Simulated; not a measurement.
# Sb4Ho2, PBE: a self-consistent calculation at fixed positions

Program: an electronic-structure code (development build), plane waves with its own PAW datasets. The cell is strained, with displaced atoms. It was generated, and needn't be a real material.

## Input

Lengths are in Å, energies in eV and positions fractional. Keys for the starting density, mixing and convergence are left out.

```yaml
crystal:
  lattice:
    - [5.07348, 3.000637, -0.018498]
    - [1.687382, -2.994094, -0.091352]
    - [1.821858, 2.824346, -7.984989]
  atoms:
    - { symbol: Sb, position: [0.417384, 0.614882, 0.655828] }
    - { symbol: Sb, position: [0.927072, 0.060559, 0.664359] }
    - { symbol: Sb, position: [0.325528, 0.166662, 0.332454] }
    - { symbol: Sb, position: [0.827808, 0.674615, 0.338719] }
    - { symbol: Ho, position: [0.999425, 0.99844, 0.997639] }
    - { symbol: Ho, position: [0.503057, 0.477597, 0.996687] }
kpoints:
  mp_grid: { grid: [3, 5, 3], shift: [0.0, 0.5, 0.0] }
magnetization:
  spin_polarized: false
scf:
  occupations: { method: fermi_dirac }
  lower_state_search: "off"
hamiltonian:
  pseudopotentials: { kind: paw }
  xc: pbe
basis:
  ecutwfc: 420
```

## Result

- Free energy: -48572.7651 eV per cell, -8095.4608 eV per atom (its zero depends on the PAW datasets)
- Energy extrapolated to zero smearing: -48572.0865 eV per cell
- Valence electrons: 102
- k-points at the start of the run: 23
- Spin: not polarised

Electrons near each atom are the smooth valence density's integral over a sphere (radii in Å: Sb 1.40, Ho 1.40). The spheres may overlap, only waves up to 11 Å⁻¹ are summed, and the values aren't ionic charges.

| Atom | Electrons |
|---|---|
| Sb 1 | 13.02 |
| Sb 2 | 13.03 |
| Sb 3 | 13.02 |
| Sb 4 | 13.02 |
| Ho 5 | 19.02 |
| Ho 6 | 19.01 |

Long-wave Fourier components of the smooth valence density, as its integral over the cell times exp(-iG·r), in electrons:

| h k l | d, Å | Re | Im |
|---|---|---|---|
| 0 0 1 | 8.013 | 10.2 | 0.30 |
| 1 0 1 | 5.544 | 0.12 | 1.21 |
| 1 0 0 | 5.518 | 0.52 | -0.34 |
| 0 0 2 | 4.006 | 12.4 | 0.61 |
| 1 0 2 | 3.972 | -1.82 | 1.10 |
| 1 0 -1 | 3.944 | -0.04 | 0.19 |
| 0 1 0 | 3.394 | 2.33 | 1.13 |
| 0 1 -1 | 3.320 | 1.68 | -5.14 |
| 1 -1 1 | 2.994 | -7.91 | -3.28 |
| 0 1 1 | 2.960 | -2.36 | -2.63 |
| 2 0 1 | 2.946 | 26.9 | 1.78 |
| 1 1 0 | 2.939 | 26.5 | 0.44 |
| 1 -1 0 | 2.845 | 43.7 | -1.92 |
| 1 0 3 | 2.824 | 2.00 | -2.01 |

This state isn't known to be the ground state.
